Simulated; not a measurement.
# Fe3O8ClPb4, PBE +U: a self-consistent calculation at fixed positions

Program: an electronic-structure code (development build), plane waves with its own PAW datasets. The cell is a slab in vacuum. It was generated, and needn't be a real material.

## Input

Lengths are in Å, energies in eV and positions fractional. Keys for the starting density, mixing and convergence are left out.

```yaml
crystal:
  lattice:
    - [5.660135, 0.0, 0.0]
    - [-0.902243, 15.435783, 0.0]
    - [0.0, 0.0, 18.4652402]
  atoms:
    - { symbol: Fe, position: [0.12885, 0.502484, 0.46205167], spin: 1.0 }
    - { symbol: O, position: [0.90263, 0.500389, 0.53481124], spin: 0.6 }
    - { symbol: O, position: [0.37766, 0.50996, 0.53818751], spin: 0.6 }
    - { symbol: Cl, position: [0.137879, 0.006731, 0.46295279], spin: 0.6 }
    - { symbol: Pb, position: [0.633335, 0.121349, 0.46637286], spin: 0.6 }
    - { symbol: Pb, position: [0.64793, 0.883667, 0.46460598], spin: 0.6 }
    - { symbol: Pb, position: [0.646003, 0.375374, 0.46698764], spin: 0.6 }
    - { symbol: Pb, position: [0.630371, 0.622793, 0.46032437], spin: 0.6 }
    - { symbol: Fe, position: [0.130801, 0.24736, 0.46875958], spin: -1.0 }
    - { symbol: Fe, position: [0.108948, 0.750611, 0.46718892], spin: -1.0 }
    - { symbol: O, position: [0.124015, 0.372442, 0.4663956], spin: 0.6 }
    - { symbol: O, position: [0.124743, 0.628863, 0.4706191], spin: 0.6 }
    - { symbol: O, position: [0.899369, 0.221619, 0.53704132], spin: 0.6 }
    - { symbol: O, position: [0.372304, 0.218379, 0.53967563], spin: 0.6 }
    - { symbol: O, position: [0.902887, 0.791916, 0.53874166], spin: 0.6 }
    - { symbol: O, position: [0.39903, 0.788512, 0.5380435], spin: 0.6 }
kpoints:
  mp_grid: { grid: [3, 2, 1], shift: [0.5, 0.0, 0.0] }
magnetization:
  spin_polarized: true
scf:
  occupations: { method: fermi_dirac }
  lower_state_search: "off"
hamiltonian:
  pseudopotentials: { kind: paw }
  xc: pbe
  hubbard:
    projectors: all-electron-ortho-atomic
    sites: [{ species: Fe, l: d, u_eff: 5.08 }]
efield:
  axis: 3
  dipole_correction: true
  amplitude: 0.044
basis:
  ecutwfc: 420
```

## Result

- Free energy: -66662.8639 eV per cell, -4166.4290 eV per atom (its zero depends on the PAW datasets)
- Valence electrons: 159
- Spin: collinear
- Total spin moment of the cell: about -1.9 μB

Electrons near each atom are the smooth valence density's integral over a sphere (radii in Å: Fe 1.40, O 0.95, Cl 1.28, Pb 1.40). The spheres may overlap, only waves up to 11 Å⁻¹ are summed, and the values aren't ionic charges. The spin moments are the program's own, from other spheres that don't overlap.

| Atom | Electrons | Spin moment, μB |
|---|---|---|
| Fe 1 | 15.74 | 3.45 |
| O 2 | 5.43 | 0.11 |
| O 3 | 5.36 | 0.03 |
| Cl 4 | 6.12 | -0.01 |
| Pb 5 | 11.76 | -0.01 |
| Pb 6 | 11.79 | -0.01 |
| Pb 7 | 11.69 | 0.00 |
| Pb 8 | 11.71 | 0.00 |
| Fe 9 | 15.72 | -3.00 |
| Fe 10 | 15.53 | -3.09 |
| O 11 | 5.57 | 0.03 |
| O 12 | 5.59 | 0.04 |
| O 13 | 5.45 | 0.17 |
| O 14 | 5.38 | 0.29 |
| O 15 | 5.41 | 0.25 |
| O 16 | 5.34 | 0.37 |

Long-wave Fourier components of the smooth valence density, as its integral over the cell times exp(-iG·r), in electrons:

| h k l | d, Å | Re | Im |
|---|---|---|---|
| 0 0 1 | 18.465 | -153 | -17.1 |
| 0 1 0 | 15.436 | -22.9 | -0.20 |
| 0 1 1 | 11.843 | 22.5 | 2.44 |
| 0 1 -1 | 11.843 | 21.8 | -1.83 |
| 0 0 2 | 9.233 | 136 | 31.8 |
| 0 1 2 | 7.923 | -20.6 | -4.70 |
| 0 1 -2 | 7.923 | -19.4 | 3.53 |
| 0 2 0 | 7.718 | -16.2 | -0.82 |
| 0 2 1 | 7.121 | 15.2 | -1.21 |
| 0 2 -1 | 7.121 | 16.5 | 2.68 |
| 0 0 3 | 6.155 | -111 | -42.4 |
| 0 2 2 | 5.921 | -13.6 | 2.95 |
| 0 2 -2 | 5.921 | -16.0 | -3.95 |
| 0 1 3 | 5.717 | 17.3 | 6.75 |

This state isn't known to be the ground state.
